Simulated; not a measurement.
# Br2Ce2O2, PBE: a self-consistent calculation at fixed positions

Program: an electronic-structure code (development build), plane waves with its own PAW datasets. The cell is a known structure type with other elements put in, at an estimated volume. It was generated, and needn't be a real material.

## Input

Lengths are in Å, energies in eV and positions fractional. Keys for the starting density, mixing and convergence are left out.

```yaml
crystal:
  lattice:
    - [4.186577, 0.0, 0.0]
    - [0.0, 4.186577, 0.0]
    - [0.0, 0.0, 7.021476]
  atoms:
    - { symbol: Br, position: [0.25, 0.25, 0.6299] }
    - { symbol: Br, position: [0.75, 0.75, 0.3701] }
    - { symbol: Ce, position: [0.25, 0.25, 0.17482] }
    - { symbol: Ce, position: [0.75, 0.75, 0.82518] }
    - { symbol: O, position: [0.25, 0.75, 0.0] }
    - { symbol: O, position: [0.75, 0.25, 0.0] }
kpoints:
  mp_grid: { grid: [4, 4, 3], shift: [0.5, 0.5, 0.5] }
magnetization:
  spin_polarized: false
scf:
  occupations: { method: cold, width: 0.0436 }
  lower_state_search: "off"
hamiltonian:
  pseudopotentials: { kind: paw }
  xc: pbe
basis:
  ecutwfc: 420
```

## Result

- Free energy: -19863.6554 eV per cell, -3310.6092 eV per atom (its zero depends on the PAW datasets)
- Energy extrapolated to zero smearing: -19863.6473 eV per cell
- Valence electrons: 50
- k-points at the start of the run: 6
- Spin: not polarised

Electrons near each atom are the smooth valence density's integral over a sphere (radii in Å: Br 1.40, Ce 1.40, O 0.95). The spheres may overlap, only waves up to 11 Å⁻¹ are summed, and the values aren't ionic charges.

| Atom | Electrons |
|---|---|
| Br 1 | 6.14 |
| Br 2 | 6.14 |
| Ce 3 | 9.29 |
| Ce 4 | 9.29 |
| O 5 | 5.66 |
| O 6 | 5.66 |

Long-wave Fourier components of the smooth valence density, as its integral over the cell times exp(-iG·r), in electrons:

| h k l | d, Å | Re | Im |
|---|---|---|---|
| 0 0 1 | 7.021 | 12.2 | 0.00 |
| 0 1 1 | 3.596 | -5.05 | 0.00 |
| 0 1 -1 | 3.596 | 5.05 | 0.00 |
| 1 0 1 | 3.596 | -5.05 | 0.00 |
| 1 0 -1 | 3.596 | 5.05 | 0.00 |
| 0 0 2 | 3.511 | 2.70 | 0.00 |
| 1 1 0 | 2.960 | -5.59 | 0.00 |
| 1 -1 0 | 2.960 | 5.59 | 0.00 |
| 1 1 1 | 2.728 | 8.22 | 0.00 |
| 1 1 -1 | 2.728 | 8.22 | 0.00 |
| 1 -1 1 | 2.728 | -8.22 | 0.00 |
| 1 -1 -1 | 2.728 | -8.22 | 0.00 |
| 0 1 2 | 2.690 | -10.7 | 0.00 |
| 0 1 -2 | 2.690 | 10.7 | 0.00 |

This state isn't known to be the ground state.
